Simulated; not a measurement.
# MnNi, PBE: a self-consistent calculation at fixed positions

Program: an electronic-structure code (development build), plane waves with its own PAW datasets. The cell is a known structure type with other elements put in, at an estimated volume. It was generated, and needn't be a real material.

## Input

Lengths are in Å, energies in eV and positions fractional. Keys for the starting density, mixing and convergence are left out.

```yaml
crystal:
  lattice:
    - [2.530971, 0.0, 0.0]
    - [-1.2654855, 2.19188518, 0.0]
    - [0.0, 0.0, 4.10017302]
  atoms:
    - { symbol: Mn, position: [0.333333333, 0.666666667, 0.25], spin: 2.74, spin_axis: [0.0, 0.0, 1.0] }
    - { symbol: Ni, position: [0.666666667, 0.333333333, 0.75], spin: 1.22, spin_axis: [0.5418, 0.0, -0.8405] }
kpoints:
  mp_grid: { grid: [8, 8, 5], shift: [0.0, 0.0, 0.0] }
magnetization:
  noncollinear: true
  spin_orbit: false
scf:
  occupations: { method: fermi_dirac }
hamiltonian:
  pseudopotentials: { kind: paw }
  xc: pbe
basis:
  ecutwfc: 420
```

## Result

The moments were held by a constraint that the input above leaves out: spin_locking {"lock_directions": true}.

- Free energy: -9738.3844 eV per cell, -4869.1922 eV per atom (its zero depends on the PAW datasets)
- Energy extrapolated to zero smearing: -9738.3313 eV per cell
- Valence electrons: 33
- k-points at the start of the run: 30
- Spin: spinor wavefunctions, with every site's spin moment under 0.01 μB

Electrons near each atom are the smooth valence density's integral over a sphere (radii in Å: Mn 1.40, Ni 1.38). The spheres may overlap, only waves up to 11 Å⁻¹ are summed, and the values aren't ionic charges.

| Atom | Electrons |
|---|---|
| Mn 1 | 14.91 |
| Ni 2 | 18.02 |

Long-wave Fourier components of the smooth valence density, as the integral over the cell of the density times exp(-iG·r), in electrons:

| h k l | d, Å | Re | Im |
|---|---|---|---|
| 0 0 1 | 4.100 | 0.00 | 3.17 |
| 0 1 0 | 2.192 | -9.65 | -2.69 |
| 1 0 0 | 2.192 | -9.65 | 2.69 |
| 1 -1 0 | 2.192 | -9.65 | -2.69 |
| 0 0 2 | 2.050 | -18.3 | 0.00 |
| 0 1 1 | 1.933 | 15.0 | -1.49 |
| 0 1 -1 | 1.933 | -15.0 | 1.49 |
| 1 0 1 | 1.933 | -15.0 | -1.49 |
| 1 0 -1 | 1.933 | 15.0 | 1.49 |
| 1 -1 1 | 1.933 | 15.0 | -1.49 |
| 1 -1 -1 | 1.933 | -15.0 | 1.49 |
| 0 1 2 | 1.497 | 6.48 | 2.27 |
| 0 1 -2 | 1.497 | 6.48 | 2.27 |
| 1 0 2 | 1.497 | 6.48 | -2.27 |
